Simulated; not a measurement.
# Si2Te4, a composed functional: a self-consistent calculation at fixed positions

Program: an electronic-structure code (development build), plane waves with its own PAW datasets. The cell is a known structure type with other elements put in, at an estimated volume, with no exact symmetry. It was generated, and needn't be a real material.

## Input

Lengths are in Å, energies in eV and positions fractional. Keys for the starting density, mixing and convergence are left out.

```yaml
crystal:
  lattice:
    - [-3.62996865, 3.59024977, 3.07595266]
    - [3.60889693, -3.59408516, 3.05572205]
    - [3.61356845, 3.57768496, -3.08045456]
  atoms:
    - { symbol: Si, position: [0.223921, 0.218853, 0.008416] }
    - { symbol: Si, position: [0.732974, 0.785338, 0.021312] }
    - { symbol: Te, position: [0.633492, 0.151102, 0.786482] }
    - { symbol: Te, position: [0.112613, 0.291471, 0.451277] }
    - { symbol: Te, position: [0.365955, 0.889358, 0.204668] }
    - { symbol: Te, position: [0.832737, 0.657814, 0.514989] }
kpoints:
  mp_grid: { grid: [4, 4, 4], shift: [0.5, 0.0, 0.5] }
magnetization:
  spin_polarized: false
scf:
  occupations: { method: fermi_dirac, width: 0.0107 }
  lower_state_search: "off"
hamiltonian:
  pseudopotentials: { kind: paw }
  xc: { exchange: rpbe, correlation: none }
basis:
  ecutwfc: 420
```

## Result

- Free energy: -28892.7950 eV per cell, -4815.4658 eV per atom (its zero depends on the PAW datasets)
- Energy extrapolated to zero smearing: -28892.7946 eV per cell
- Valence electrons: 72
- k-points at the start of the run: 32
- Spin: not polarised

Electrons near each atom are the smooth valence density's integral over a sphere (radii in Å: Si 1.40, Te 1.40). The spheres may overlap, only waves up to 11 Å⁻¹ are summed, and the values aren't ionic charges.

| Atom | Electrons |
|---|---|
| Si 1 | 2.90 |
| Si 2 | 2.94 |
| Te 3 | 13.99 |
| Te 4 | 14.04 |
| Te 5 | 14.02 |
| Te 6 | 13.98 |

Long-wave Fourier components of the smooth valence density, as its integral over the cell times exp(-iG·r), in electrons:

| h k l | d, Å | Re | Im |
|---|---|---|---|
| 1 -1 0 | 5.099 | -9.28 | -2.47 |
| 0 0 1 | 5.076 | -13.6 | -2.93 |
| 1 0 -1 | 4.690 | 1.93 | -1.13 |
| 0 1 -1 | 4.662 | 2.03 | 2.86 |
| 0 1 0 | 4.659 | 7.68 | -3.76 |
| 1 0 0 | 4.657 | -0.82 | 2.72 |
| 1 -1 -1 | 3.611 | -15.3 | 1.48 |
| 1 -1 1 | 3.584 | -8.16 | -1.39 |
| 1 1 -1 | 3.066 | 34.9 | 0.93 |
| 2 -1 -1 | 2.865 | -28.4 | -2.55 |
| 1 0 -2 | 2.858 | 22.1 | -1.18 |
| 1 -2 0 | 2.852 | -29.1 | -0.38 |
| 2 -1 0 | 2.850 | 28.4 | 4.66 |
| 1 -2 1 | 2.846 | 27.1 | 1.91 |

This state isn't known to be the ground state.
